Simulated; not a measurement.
# Ge11O24, PBE +U: a self-consistent calculation at fixed positions

Program: an electronic-structure code (development build), plane waves with its own PAW datasets. The cell is a crystal's, with a point defect. It was generated, and needn't be a real material.

## Input

Lengths are in Å, energies in eV and positions fractional. Keys for the starting density, mixing and convergence are left out.

```yaml
crystal:
  lattice:
    - [4.37174822, 4.37174822, 0.0]
    - [-4.37174822, 4.37174822, 0.0]
    - [0.0, 0.0, 8.65606148]
  atoms:
    - { symbol: Ge, position: [0.0, 0.010884579, 0.342588928] }
    - { symbol: Ge, position: [0.0, 0.0, 0.666666667] }
    - { symbol: Ge, position: [0.5, 0.5, 0.0] }
    - { symbol: Ge, position: [0.5, 0.5, 0.333333333] }
    - { symbol: Ge, position: [0.5, 0.5, 0.666666667] }
    - { symbol: Ge, position: [0.5, 0.0, 0.166666667] }
    - { symbol: Ge, position: [0.5, 0.0, 0.5] }
    - { symbol: Ge, position: [0.5, 0.0, 0.833333333] }
    - { symbol: Ge, position: [0.0, 0.483076743, 0.166666667] }
    - { symbol: Ge, position: [0.0, 0.5, 0.5] }
    - { symbol: Ge, position: [0.0, 0.5, 0.833333333] }
    - { symbol: O, position: [0.304, 0.0, 0.0] }
    - { symbol: O, position: [0.304, 0.0, 0.333333333] }
    - { symbol: O, position: [0.304, 0.0, 0.666666667] }
    - { symbol: O, position: [0.804, 0.5, 0.0] }
    - { symbol: O, position: [0.804, 0.5, 0.333333333] }
    - { symbol: O, position: [0.804, 0.5, 0.666666667] }
    - { symbol: O, position: [0.696, 0.0, 0.0] }
    - { symbol: O, position: [0.696, 0.0, 0.333333333] }
    - { symbol: O, position: [0.696, 0.0, 0.666666667] }
    - { symbol: O, position: [0.196, 0.5, 0.0] }
    - { symbol: O, position: [0.196, 0.5, 0.333333333] }
    - { symbol: O, position: [0.196, 0.5, 0.666666667] }
    - { symbol: O, position: [0.5, 0.696, 0.166666667] }
    - { symbol: O, position: [0.5, 0.696, 0.5] }
    - { symbol: O, position: [0.5, 0.696, 0.833333333] }
    - { symbol: O, position: [0.0, 0.196, 0.166666667] }
    - { symbol: O, position: [0.0, 0.196, 0.5] }
    - { symbol: O, position: [0.0, 0.196, 0.833333333] }
    - { symbol: O, position: [0.5, 0.304, 0.166666667] }
    - { symbol: O, position: [0.5, 0.304, 0.5] }
    - { symbol: O, position: [0.5, 0.304, 0.833333333] }
    - { symbol: O, position: [0.0, 0.804, 0.166666667], spin: 1.0 }
    - { symbol: O, position: [0.0, 0.804, 0.5] }
    - { symbol: O, position: [0.0, 0.804, 0.833333333] }
kpoints:
  mp_grid: { grid: [3, 3, 2], shift: [0.5, 0.5, 0.0] }
magnetization:
  spin_polarized: true
scf:
  occupations: { method: fermi_dirac, width: 0.0329 }
hamiltonian:
  pseudopotentials: { kind: paw }
  xc: pbe
  hubbard:
    projectors: all-electron-ortho-atomic
    sites: [{ species: O, l: p, u_eff: 6.64 }]
basis:
  ecutwfc: 420
total_charge: -3
```

## Result

- Free energy: -60759.2722 eV per cell, -1735.9792 eV per atom (its zero depends on the PAW datasets)
- Energy extrapolated to zero smearing: -60759.2722 eV per cell
- Valence electrons: 301
- k-points at the start of the run: 8
- Spin: collinear

Electrons near each atom are the smooth valence density's integral over a sphere (radii in Å: Ge 1.40, O 0.95). The spheres may overlap, only waves up to 11 Å⁻¹ are summed, and the values aren't ionic charges. The spin moments are the program's own, from other spheres that don't overlap.

| Atom | Electrons | Spin moment, μB |
|---|---|---|
| Ge 1 | 14.62 | 0.00 |
| Ge 2 | 14.55 | 0.00 |
| Ge 3 | 14.51 | 0.00 |
| Ge 4 | 14.53 | 0.00 |
| Ge 5 | 14.53 | 0.00 |
| Ge 6 | 14.50 | -0.02 |
| Ge 7 | 14.56 | 0.00 |
| Ge 8 | 14.51 | -0.02 |
| Ge 9 | 14.62 | 0.00 |
| Ge 10 | 14.52 | 0.00 |
| Ge 11 | 14.54 | 0.00 |
| O 12 | 5.65 | 0.48 |
| O 13 | 5.94 | 0.00 |
| O 14 | 5.94 | 0.00 |
| O 15 | 5.93 | 0.00 |
| O 16 | 5.94 | 0.00 |
| O 17 | 5.95 | 0.00 |
| O 18 | 5.65 | 0.48 |
| O 19 | 5.94 | 0.00 |
| O 20 | 5.94 | 0.00 |
| O 21 | 5.93 | 0.00 |
| O 22 | 5.94 | 0.00 |
| O 23 | 5.95 | 0.00 |
| O 24 | 5.93 | -0.01 |
| O 25 | 5.95 | 0.00 |
| O 26 | 5.94 | -0.01 |
| O 27 | 5.86 | 0.01 |
| O 28 | 6.00 | 0.00 |
| O 29 | 5.81 | 0.01 |
| O 30 | 5.94 | -0.01 |
| O 31 | 5.95 | 0.00 |
| O 32 | 5.94 | -0.01 |
| O 33 | 5.74 | 0.03 |
| O 34 | 5.96 | 0.00 |
| O 35 | 5.81 | 0.01 |

Long-wave Fourier components of the smooth valence density, as its integral over the cell times exp(-iG·r), in electrons:

| h k l | d, Å | Re | Im |
|---|---|---|---|
| 0 0 1 | 8.656 | -13.3 | 0.37 |
| 0 1 0 | 6.183 | -12.1 | -2.05 |
| 1 0 0 | 6.183 | -11.6 | 0.00 |
| 0 1 1 | 5.031 | -13.8 | 0.14 |
| 0 1 -1 | 5.031 | -10.4 | -0.49 |
| 1 0 1 | 5.031 | -11.8 | 0.34 |
| 1 0 -1 | 5.031 | -11.8 | -0.34 |
| 1 1 0 | 4.372 | -10.9 | -1.86 |
| 1 -1 0 | 4.372 | -10.9 | 1.86 |
| 0 0 2 | 4.328 | -10.2 | 0.57 |
| 1 1 1 | 3.902 | -12.6 | 0.12 |
| 1 1 -1 | 3.902 | -9.45 | -0.46 |
| 1 -1 1 | 3.902 | -9.45 | 0.46 |
| 1 -1 -1 | 3.902 | -12.6 | -0.12 |

This state isn't known to be the ground state.
